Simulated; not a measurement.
# EuN, PBE: a self-consistent calculation at fixed positions

Program: an electronic-structure code (development build), plane waves with its own PAW datasets. The cell is strained, with displaced atoms. It was generated, and needn't be a real material.

## Input

Lengths are in Å, energies in eV and positions fractional. Keys for the starting density, mixing and convergence are left out.

```yaml
crystal:
  lattice:
    - [0.003558, 2.522439, 2.524189]
    - [2.5128, 0.020847, 2.5069]
    - [2.529275, 2.521625, 0.004372]
  atoms:
    - { symbol: Eu, position: [0.949654, 0.984303, 0.021088] }
    - { symbol: "N", position: [0.497008, 0.466469, 0.52121] }
kpoints:
  mp_grid: { grid: [6, 6, 6], shift: [0.0, 0.0, 0.5] }
magnetization:
  spin_polarized: false
scf:
  occupations: { method: fermi_dirac }
  lower_state_search: "off"
hamiltonian:
  pseudopotentials: { kind: paw }
  xc: pbe
basis:
  ecutwfc: 420
```

## Result

- Free energy: -9146.6373 eV per cell, -4573.3186 eV per atom (its zero depends on the PAW datasets)
- Energy extrapolated to zero smearing: -9146.2708 eV per cell
- Valence electrons: 22
- k-points at the start of the run: 108
- Spin: not polarised

Electrons near each atom are the smooth valence density's integral over a sphere (radii in Å: Eu 1.40, N 1.02). The spheres may overlap, only waves up to 11 Å⁻¹ are summed, and the values aren't ionic charges.

| Atom | Electrons |
|---|---|
| Eu 1 | 14.83 |
| N 2 | 4.74 |

Long-wave Fourier components of the smooth valence density, as its integral over the cell times exp(-iG·r), in electrons:

| h k l | d, Å | Re | Im |
|---|---|---|---|
| 1 1 1 | 2.915 | 5.60 | 2.29 |
| 1 0 0 | 2.909 | 5.48 | 2.85 |
| 0 0 1 | 2.908 | 5.88 | -0.78 |
| 0 1 0 | 2.883 | 5.92 | 0.20 |
| 0 1 1 | 2.519 | 10.9 | -0.04 |
| 1 1 0 | 2.513 | 10.2 | 3.88 |
| 1 0 1 | 2.511 | 10.8 | 1.11 |
| 1 1 2 | 1.786 | 6.25 | 0.64 |
| 2 1 1 | 1.784 | 5.46 | 2.83 |
| 1 0 -1 | 1.784 | 5.81 | 2.28 |
| 1 2 1 | 1.775 | 5.81 | 2.20 |
| 1 -1 0 | 1.772 | 6.06 | 0.70 |
| 0 1 -1 | 1.769 | 5.96 | 1.58 |
| 0 1 2 | 1.523 | 2.23 | -0.49 |

This state isn't known to be the ground state.
